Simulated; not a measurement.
# CrF6KNa, r2SCAN0: a self-consistent calculation at fixed positions

Program: an electronic-structure code (development build), plane waves with its own PAW datasets. The cell is a crystal's, with a point defect. It was generated, and needn't be a real material.

## Input

Lengths are in Å, energies in eV and positions fractional. Keys for the starting density, mixing and convergence are left out.

```yaml
crystal:
  lattice:
    - [0.038114, 4.218317, 4.218337]
    - [4.182471, 0.102415, 4.154036]
    - [4.255586, 4.227131, 0.0293]
  atoms:
    - { symbol: Cr, position: [0.984382, 0.98941, 0.999058] }
    - { symbol: F, position: [0.798342, 0.229886, 0.228133] }
    - { symbol: F, position: [0.182525, 0.794173, 0.211173] }
    - { symbol: F, position: [0.204335, 0.758978, 0.766708] }
    - { symbol: F, position: [0.751325, 0.184018, 0.8271] }
    - { symbol: F, position: [0.193706, 0.267635, 0.79862] }
    - { symbol: F, position: [0.728933, 0.772209, 0.242464] }
    - { symbol: K, position: [0.791924, 0.742753, 0.695284] }
    - { symbol: Na, position: [0.465824, 0.570253, 0.517846] }
kpoints:
  mp_grid: { grid: [2, 2, 2], shift: [0, 0, 0] }
magnetization:
  spin_polarized: false
scf:
  occupations: { method: fermi_dirac }
hamiltonian:
  pseudopotentials: { kind: paw }
  xc: r2scan0
basis:
  ecutwfc: 500
```

## Result

The hybrid ran on the mesh above. Its free energy and density were then corrected to a 4×4×4 mesh, by adding the change that an r2SCAN run showed between the two meshes.

- Free energy: -11272.8635 eV per cell, -1252.5404 eV per atom (its zero depends on the PAW datasets)
- Valence electrons: 74
- k-points at the start of the run: 8
- Spin: not polarised

Electrons near each atom are the smooth valence density's integral over a sphere (radii in Å: Cr 1.40, F 0.96, K 1.40, Na 1.40). The spheres may overlap, only waves up to 11 Å⁻¹ are summed, and the values aren't ionic charges.

| Atom | Electrons |
|---|---|
| Cr 1 | 14.76 |
| F 2 | 6.72 |
| F 3 | 6.78 |
| F 4 | 6.79 |
| F 5 | 6.78 |
| F 6 | 6.72 |
| F 7 | 6.76 |
| K 8 | 7.82 |
| Na 9 | 8.84 |

Long-wave Fourier components of the smooth valence density, as its integral over the cell times exp(-iG·r), in electrons:

| h k l | d, Å | Re | Im |
|---|---|---|---|
| 1 1 1 | 4.893 | 5.89 | -1.94 |
| 0 0 1 | 4.847 | 9.69 | 6.45 |
| 1 0 0 | 4.834 | 13.4 | 6.91 |
| 0 1 0 | 4.735 | 9.59 | 11.0 |
| 0 1 1 | 4.199 | 23.1 | -10.0 |
| 1 1 0 | 4.171 | 23.1 | 3.68 |
| 1 0 1 | 4.170 | 26.3 | 1.97 |
| 1 1 2 | 2.999 | 9.98 | -1.53 |
| 2 1 1 | 2.983 | 10.6 | -4.79 |
| 1 0 -1 | 2.972 | 9.49 | -0.05 |
| 1 2 1 | 2.946 | 6.86 | 1.30 |
| 1 -1 0 | 2.920 | 9.79 | 5.91 |
| 0 1 -1 | 2.916 | 11.9 | -4.42 |
| 2 1 2 | 2.548 | -9.77 | 5.92 |

This state isn't known to be the ground state.
